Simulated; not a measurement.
# Pb2Yb2, a composed functional: a self-consistent calculation at fixed positions

Program: an electronic-structure code (development build), plane waves with its own PAW datasets. The cell matches entry 1537924 of the Crystallography Open Database, at 0.988 times its volume per atom.

## Input

Lengths are in Å, energies in eV and positions fractional. Keys for the starting density, mixing and convergence are left out.

```yaml
crystal:
  lattice:
    - [5.064643, 0.0, 0.0]
    - [0.0, 5.064643, 0.0]
    - [0.0, 0.0, 4.425213]
  atoms:
    - { symbol: Pb, position: [0.0, 0.0, 0.0] }
    - { symbol: Pb, position: [0.5, 0.5, 0.0] }
    - { symbol: Yb, position: [0.0, 0.5, 0.5] }
    - { symbol: Yb, position: [0.5, 0.0, 0.5] }
kpoints:
  mp_grid: { grid: [2, 2, 3], shift: [0, 0, 0] }
magnetization:
  spin_polarized: false
scf:
  occupations: { method: fermi_dirac }
hamiltonian:
  pseudopotentials: { kind: paw }
  xc:
    exchange: pbe
    correlation: pbe
    exx: { coeff: 0.208, omega: 0.117 }
basis:
  ecutwfc: 420
```

## Result

The hybrid ran on the mesh above. Its free energy and density were then corrected to a 4×4×4 mesh, by adding the change that a PBE run showed between the two meshes.

- Free energy: -51408.8589 eV per cell, -12852.2147 eV per atom (its zero depends on the PAW datasets)
- Valence electrons: 76
- k-points at the start of the run: 6
- Spin: not polarised

Electrons near each atom are the smooth valence density's integral over a sphere (radii in Å: Pb 1.40, Yb 1.40). The spheres may overlap, only waves up to 11 Å⁻¹ are summed, and the values aren't ionic charges.

| Atom | Electrons |
|---|---|
| Pb 1 | 12.12 |
| Pb 2 | 12.12 |
| Yb 3 | 22.10 |
| Yb 4 | 22.10 |

Long-wave Fourier components of the smooth valence density, as its integral over the cell times exp(-iG·r), in electrons:

| h k l | d, Å | Re | Im |
|---|---|---|---|
| 0 0 1 | 4.425 | -18.8 | 0.00 |
| 1 1 0 | 3.581 | -18.4 | 0.00 |
| 1 -1 0 | 3.581 | -18.4 | 0.00 |
| 1 1 1 | 2.784 | 45.3 | 0.00 |
| 1 1 -1 | 2.784 | 45.3 | 0.00 |
| 1 -1 1 | 2.784 | 45.3 | 0.00 |
| 1 -1 -1 | 2.784 | 45.3 | 0.00 |
| 0 2 0 | 2.532 | 41.9 | 0.00 |
| 2 0 0 | 2.532 | 41.9 | 0.00 |
| 0 0 2 | 2.213 | 36.4 | 0.00 |
| 0 2 1 | 2.198 | -16.7 | 0.00 |
| 0 2 -1 | 2.198 | -16.7 | 0.00 |
| 2 0 1 | 2.198 | -16.7 | 0.00 |
| 2 0 -1 | 2.198 | -16.7 | 0.00 |

This state isn't known to be the ground state.
